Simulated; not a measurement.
# Pd4Rh4, r2SCAN: a self-consistent calculation at fixed positions

Program: an electronic-structure code (development build), plane waves with its own PAW datasets. The cell is a known structure type with other elements put in, at an estimated volume. It was generated, and needn't be a real material.

## Input

Lengths are in Å, energies in eV and positions fractional. Keys for the starting density, mixing and convergence are left out.

```yaml
crystal:
  lattice:
    - [6.051713, 0.0, 0.0]
    - [0.0, 5.59051, 0.0]
    - [0.0, 0.0, 3.365715]
  atoms:
    - { symbol: Pd, position: [0.166, 0.005, 0.25] }
    - { symbol: Pd, position: [0.834, 0.995, 0.75] }
    - { symbol: Pd, position: [0.666, 0.495, 0.75] }
    - { symbol: Pd, position: [0.334, 0.505, 0.25] }
    - { symbol: Rh, position: [0.575, 0.19, 0.25] }
    - { symbol: Rh, position: [0.425, 0.81, 0.75] }
    - { symbol: Rh, position: [0.075, 0.31, 0.75] }
    - { symbol: Rh, position: [0.925, 0.69, 0.25] }
kpoints:
  mp_grid: { grid: [3, 3, 5], shift: [0.5, 0.0, 0.5] }
magnetization:
  spin_polarized: false
scf:
  occupations: { method: methfessel_paxton, width: 0.1138 }
  lower_state_search: "off"
hamiltonian:
  pseudopotentials: { kind: paw }
  xc: r2scan
basis:
  ecutwfc: 500
```

## Result

- Free energy: -53596.9138 eV per cell, -6699.6142 eV per atom (its zero depends on the PAW datasets)
- Energy extrapolated to zero smearing: -53596.9160 eV per cell
- Valence electrons: 140
- k-points at the start of the run: 12
- Spin: not polarised

Electrons near each atom are the smooth valence density's integral over a sphere (radii in Å: Pd 1.40, Rh 1.40). The spheres may overlap, only waves up to 11 Å⁻¹ are summed, and the values aren't ionic charges.

| Atom | Electrons |
|---|---|
| Pd 1 | 17.88 |
| Pd 2 | 17.88 |
| Pd 3 | 17.88 |
| Pd 4 | 17.88 |
| Rh 5 | 16.58 |
| Rh 6 | 16.58 |
| Rh 7 | 16.58 |
| Rh 8 | 16.58 |

Long-wave Fourier components of the smooth valence density, as its integral over the cell times exp(-iG·r), in electrons:

| h k l | d, Å | Re | Im |
|---|---|---|---|
| 1 1 0 | 4.106 | 11.1 | 0.00 |
| 1 -1 0 | 4.106 | 11.1 | 0.00 |
| 2 0 0 | 3.026 | 2.32 | 0.00 |
| 1 0 1 | 2.941 | -20.4 | 0.00 |
| 1 0 -1 | 2.941 | 20.4 | 0.00 |
| 0 2 0 | 2.795 | 14.3 | 0.00 |
| 2 1 0 | 2.661 | -30.0 | 0.00 |
| 2 -1 0 | 2.661 | 30.0 | 0.00 |
| 1 1 1 | 2.603 | 30.4 | 0.00 |
| 1 1 -1 | 2.603 | -30.4 | 0.00 |
| 1 -1 1 | 2.603 | -30.4 | 0.00 |
| 1 -1 -1 | 2.603 | 30.4 | 0.00 |
| 1 2 0 | 2.538 | 9.16 | 0.00 |
| 1 -2 0 | 2.538 | -9.16 | 0.00 |

This state isn't known to be the ground state.
